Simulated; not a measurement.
# TiBrBa2, PBE: a self-consistent calculation at fixed positions

Program: an electronic-structure code (development build), plane waves with its own PAW datasets. The cell is a known structure type with other elements put in, then strained and with its atoms displaced. It was generated, and needn't be a real material.

## Input

Lengths are in Å, energies in eV and positions fractional. Keys for the starting density, mixing and convergence are left out.

```yaml
crystal:
  lattice:
    - [2.270475, 3.925227, 0.003575]
    - [-2.272025, 3.926122, -0.001956]
    - [-2.262467, 1.31053, 7.388332]
  atoms:
    - { symbol: Ti, position: [0.454376, 0.034157, 0.508214] }
    - { symbol: Br, position: [0.004795, 0.053584, 0.007341] }
    - { symbol: Ba, position: [0.260984, 0.482198, 0.731156] }
    - { symbol: Ba, position: [0.741886, 0.440309, 0.281403] }
kpoints:
  mp_grid: { grid: [5, 5, 3], shift: [0.0, 0.0, 0.5] }
magnetization:
  spin_polarized: false
scf:
  occupations: { method: fermi_dirac }
  lower_state_search: "off"
hamiltonian:
  pseudopotentials: { kind: paw }
  xc: pbe
basis:
  ecutwfc: 420
```

## Result

- Free energy: -17181.2131 eV per cell, -4295.3033 eV per atom (its zero depends on the PAW datasets)
- Energy extrapolated to zero smearing: -17181.1060 eV per cell
- Valence electrons: 39
- k-points at the start of the run: 38
- Spin: not polarised

Electrons near each atom are the smooth valence density's integral over a sphere (radii in Å: Ti 1.40, Br 1.40, Ba 1.40). The spheres may overlap, only waves up to 11 Å⁻¹ are summed, and the values aren't ionic charges.

| Atom | Electrons |
|---|---|
| Ti 1 | 10.82 |
| Br 2 | 6.14 |
| Ba 3 | 7.49 |
| Ba 4 | 7.49 |

Long-wave Fourier components of the smooth valence density, as its integral over the cell times exp(-iG·r), in electrons:

| h k l | d, Å | Re | Im |
|---|---|---|---|
| 0 0 1 | 7.391 | -7.50 | 0.39 |
| 1 0 0 | 3.872 | -4.70 | -2.58 |
| 0 1 1 | 3.871 | -4.19 | 0.80 |
| 1 1 0 | 3.865 | -2.87 | -1.66 |
| 0 1 0 | 3.708 | 2.87 | -5.41 |
| 1 0 -1 | 3.702 | 2.68 | 2.58 |
| 1 1 1 | 3.701 | 2.77 | -3.29 |
| 0 0 2 | 3.695 | 3.34 | -0.52 |
| 1 0 1 | 3.210 | 18.2 | 1.17 |
| 0 1 2 | 3.204 | 17.5 | -2.55 |
| 1 1 -1 | 3.203 | 17.5 | 1.82 |
| 0 1 -1 | 2.945 | -2.68 | 0.78 |
| 1 1 2 | 2.940 | -3.95 | -0.94 |
| 1 0 -2 | 2.938 | -1.53 | -2.35 |

This state isn't known to be the ground state.
